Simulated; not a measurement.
# Ba2CaOsO5, PBE: a self-consistent calculation at fixed positions

Program: an electronic-structure code (development build), plane waves with its own PAW datasets. The cell is a crystal's, with a point defect. It was generated, and needn't be a real material.

## Input

Lengths are in Å, energies in eV and positions fractional. Keys for the starting density, mixing and convergence are left out.

```yaml
crystal:
  lattice:
    - [0.033621, 4.232761, 4.167287]
    - [4.318935, 0.039444, 4.161464]
    - [4.368422, 4.276425, -0.010043]
  atoms:
    - { symbol: Ba, position: [0.252809, 0.21498, 0.268175] }
    - { symbol: Ba, position: [0.750178, 0.740541, 0.747592] }
    - { symbol: Ca, position: [0.507905, 0.5218, 0.463386] }
    - { symbol: Os, position: [0.016157, 0.997951, 0.007801] }
    - { symbol: O, position: [0.787219, 0.221642, 0.223425] }
    - { symbol: O, position: [0.224972, 0.831412, 0.219396] }
    - { symbol: O, position: [0.26255, 0.750626, 0.752318] }
    - { symbol: O, position: [0.788009, 0.223961, 0.754031] }
    - { symbol: O, position: [0.712634, 0.768446, 0.269373] }
kpoints:
  mp_grid: { grid: [4, 4, 4], shift: [0.0, 0.0, 0.0] }
magnetization:
  spin_polarized: false
scf:
  occupations: { method: tetrahedron }
  lower_state_search: "off"
hamiltonian:
  pseudopotentials: { kind: paw }
  xc: pbe
total_charge: 2
basis:
  ecutwfc: 420
```

## Result

- Free energy: -27961.3896 eV per cell, -3106.8211 eV per atom (its zero depends on the PAW datasets)
- Valence electrons: 74
- k-points at the start of the run: 36
- Spin: not polarised

Electrons near each atom are the smooth valence density's integral over a sphere (radii in Å: Ba 1.40, Ca 1.40, Os 1.40, O 0.95). The spheres may overlap, only waves up to 11 Å⁻¹ are summed, and the values aren't ionic charges.

| Atom | Electrons |
|---|---|
| Ba 1 | 7.30 |
| Ba 2 | 7.25 |
| Ca 3 | 8.95 |
| Os 4 | 14.97 |
| O 5 | 5.61 |
| O 6 | 5.71 |
| O 7 | 5.49 |
| O 8 | 5.51 |
| O 9 | 5.55 |

Long-wave Fourier components of the smooth valence density, as its integral over the cell times exp(-iG·r), in electrons:

| h k l | d, Å | Re | Im |
|---|---|---|---|
| 0 0 1 | 4.937 | 5.58 | -7.57 |
| 1 1 1 | 4.922 | 5.33 | 3.80 |
| 1 0 0 | 4.872 | 6.22 | 4.37 |
| 0 1 0 | 4.863 | 10.9 | 6.28 |
| 0 1 1 | 4.326 | 12.5 | -4.65 |
| 1 0 1 | 4.234 | 13.1 | -0.45 |
| 1 1 0 | 4.169 | 22.8 | -7.42 |
| 1 1 2 | 3.056 | 8.09 | -0.76 |
| 1 0 -1 | 3.008 | 17.2 | -2.47 |
| 1 -1 0 | 2.997 | 9.13 | 1.14 |
| 1 2 1 | 2.997 | 15.8 | -3.01 |
| 0 1 -1 | 2.972 | 17.2 | 1.85 |
| 2 1 1 | 2.970 | 16.8 | -2.53 |
| 0 1 2 | 2.612 | -1.43 | -6.51 |

This state isn't known to be the ground state.
